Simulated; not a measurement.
# ReO7Dy2, PBE: a self-consistent calculation at fixed positions

Program: an electronic-structure code (development build), plane waves with its own PAW datasets. The system is an isolated atom, molecule or cluster in a periodic box.

## Input

Lengths are in Å, energies in eV and positions fractional. Keys for the starting density, mixing and convergence are left out.

```yaml
crystal:
  lattice:
    - [15.608165, 0.0, 0.0]
    - [0.0, 15.608165, 0.0]
    - [0.0, 0.0, 15.608165]
  atoms:
    - { symbol: Re, position: [0.5, 0.5, 0.5], spin: 2 }
    - { symbol: O, position: [0.5, 0.5, 0.368107941] }
    - { symbol: Dy, position: [0.5, 0.5, 0.236215881], spin: 5 }
    - { symbol: O, position: [0.631892059, 0.5, 0.236215881] }
    - { symbol: O, position: [0.5, 0.631892059, 0.236215881] }
    - { symbol: O, position: [0.368107941, 0.5, 0.236215881] }
    - { symbol: O, position: [0.5, 0.368107941, 0.236215881] }
    - { symbol: O, position: [0.368107941, 0.5, 0.5] }
    - { symbol: Dy, position: [0.236215881, 0.5, 0.5], spin: 5 }
    - { symbol: O, position: [0.236215881, 0.631892059, 0.5] }
kpoints:
  mp_grid: { grid: [1, 1, 1], shift: [0.0, 0.0, 0.0] }
magnetization:
  spin_polarized: true
scf:
  occupations: { method: fermi_dirac }
hamiltonian:
  pseudopotentials: { kind: paw }
  xc: pbe
basis:
  ecutwfc: 420
```

## Result

- Free energy: -36033.0620 eV per cell, -3603.3062 eV per atom (its zero depends on the PAW datasets)
- Energy extrapolated to zero smearing: -36032.8898 eV per cell
- Valence electrons: 97
- k-points at the start of the run: 1
- Spin: collinear
- Total spin moment of the cell: about 9.1 μB

Electrons near each atom are the smooth valence density's integral over a sphere (radii in Å: Re 1.40, O 0.95, Dy 1.40). The spheres may overlap, only waves up to 11 Å⁻¹ are summed, and the values aren't ionic charges. The spin moments are the program's own, from other spheres that don't overlap.

| Atom | Electrons | Spin moment, μB |
|---|---|---|
| Re 1 | 13.09 | -1.76 |
| O 2 | 5.53 | -0.08 |
| Dy 3 | 18.43 | 4.98 |
| O 4 | 5.35 | 1.01 |
| O 5 | 5.35 | 0.19 |
| O 6 | 5.36 | 0.96 |
| O 7 | 5.35 | 0.19 |
| O 8 | 5.59 | -0.05 |
| Dy 9 | 18.04 | 4.53 |
| O 10 | 5.43 | 0.35 |

Long-wave Fourier components of the smooth valence density, as its integral over the cell times exp(-iG·r), in electrons:

| h k l | d, Å | Re | Im |
|---|---|---|---|
| 0 0 1 | 15.608 | -45.8 | -48.2 |
| 0 1 0 | 15.608 | -89.1 | 4.80 |
| 1 0 0 | 15.608 | -62.1 | -29.6 |
| 0 1 1 | 11.037 | 43.2 | 38.7 |
| 0 1 -1 | 11.037 | 43.3 | -48.2 |
| 1 0 1 | 11.037 | 16.6 | 72.5 |
| 1 0 -1 | 11.037 | 16.7 | -14.3 |
| 1 1 0 | 11.037 | 61.9 | 27.5 |
| 1 -1 0 | 11.037 | 52.4 | 26.6 |
| 1 1 1 | 9.011 | -21.4 | -65.8 |
| 1 1 -1 | 9.011 | -21.5 | 11.7 |
| 1 -1 1 | 9.011 | -12.2 | -65.0 |
| 1 -1 -1 | 9.011 | -12.2 | 12.6 |
| 0 0 2 | 7.804 | 1.36 | -1.18 |

This state isn't known to be the ground state.
